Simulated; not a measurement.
# AuGd2Si4Al6, r2SCAN: a self-consistent calculation at fixed positions

Program: an electronic-structure code (development build), plane waves with its own PAW datasets. The cell is strained, with displaced atoms. It was generated, and needn't be a real material.

## Input

Lengths are in Å, energies in eV and positions fractional. Keys for the starting density, mixing and convergence are left out.

```yaml
crystal:
  lattice:
    - [4.045885, -0.016933, -0.017223]
    - [-2.037607, 3.535471, 0.004838]
    - [-2.097402, 1.166533, 16.681054]
  atoms:
    - { symbol: Au, position: [0.021737, 0.021602, 0.003591] }
    - { symbol: Gd, position: [0.437005, 0.56229, 0.301553] }
    - { symbol: Gd, position: [0.563282, 0.436105, 0.702654] }
    - { symbol: Si, position: [0.120041, 0.860417, 0.408607] }
    - { symbol: Si, position: [0.869572, 0.127247, 0.592312] }
    - { symbol: Si, position: [0.729648, 0.248905, 0.198696] }
    - { symbol: Si, position: [0.282548, 0.739024, 0.80291] }
    - { symbol: Al, position: [0.825383, 0.222764, 0.440853] }
    - { symbol: Al, position: [0.192582, 0.813377, 0.553569] }
    - { symbol: Al, position: [0.696361, 0.280178, 0.054294] }
    - { symbol: Al, position: [0.326659, 0.686692, 0.947634] }
    - { symbol: Al, position: [0.088483, 0.983277, 0.15313] }
    - { symbol: Al, position: [0.945823, 0.052141, 0.844129] }
kpoints:
  mp_grid: { grid: [5, 5, 1], shift: [0.5, 0.0, 0.5] }
magnetization:
  spin_polarized: false
scf:
  occupations: { method: fermi_dirac, width: 0.0903 }
  lower_state_search: standard
hamiltonian:
  pseudopotentials: { kind: paw }
  xc: r2scan
basis:
  ecutwfc: 500
```

## Result

- Free energy: -37643.4226 eV per cell, -2895.6479 eV per atom (its zero depends on the PAW datasets)
- Energy extrapolated to zero smearing: -37643.3222 eV per cell
- Valence electrons: 89
- k-points at the start of the run: 13
- Spin: not polarised

Electrons near each atom are the smooth valence density's integral over a sphere (radii in Å: Au 1.40, Gd 1.40, Si 1.40, Al 1.40). The spheres may overlap, only waves up to 11 Å⁻¹ are summed, and the values aren't ionic charges.

| Atom | Electrons |
|---|---|
| Au 1 | 18.45 |
| Gd 2 | 15.94 |
| Gd 3 | 15.94 |
| Si 4 | 3.76 |
| Si 5 | 3.66 |
| Si 6 | 3.72 |
| Si 7 | 3.74 |
| Al 8 | 2.38 |
| Al 9 | 2.36 |
| Al 10 | 2.57 |
| Al 11 | 2.43 |
| Al 12 | 2.40 |
| Al 13 | 2.32 |

Long-wave Fourier components of the smooth valence density, as its integral over the cell times exp(-iG·r), in electrons:

| h k l | d, Å | Re | Im |
|---|---|---|---|
| 0 0 1 | 16.673 | 7.18 | -0.37 |
| 0 0 2 | 8.337 | -6.03 | -0.01 |
| 0 0 3 | 5.558 | 33.1 | -2.23 |
| 0 0 4 | 4.168 | 20.4 | -1.83 |
| 0 1 0 | 3.519 | -4.98 | -2.13 |
| 1 -1 -1 | 3.515 | -4.79 | 0.35 |
| 0 1 1 | 3.491 | 23.9 | -2.50 |
| 1 0 0 | 3.486 | -5.41 | -1.84 |
| 1 -1 0 | 3.485 | 25.1 | 0.32 |
| 1 0 -1 | 3.467 | 23.5 | -1.23 |
| 0 1 -1 | 3.396 | 11.6 | -1.62 |
| 1 -1 -2 | 3.396 | 9.06 | 0.36 |
| 1 0 1 | 3.360 | 10.4 | -2.23 |
| 0 0 5 | 3.335 | -3.99 | 0.02 |

This state isn't known to be the ground state.
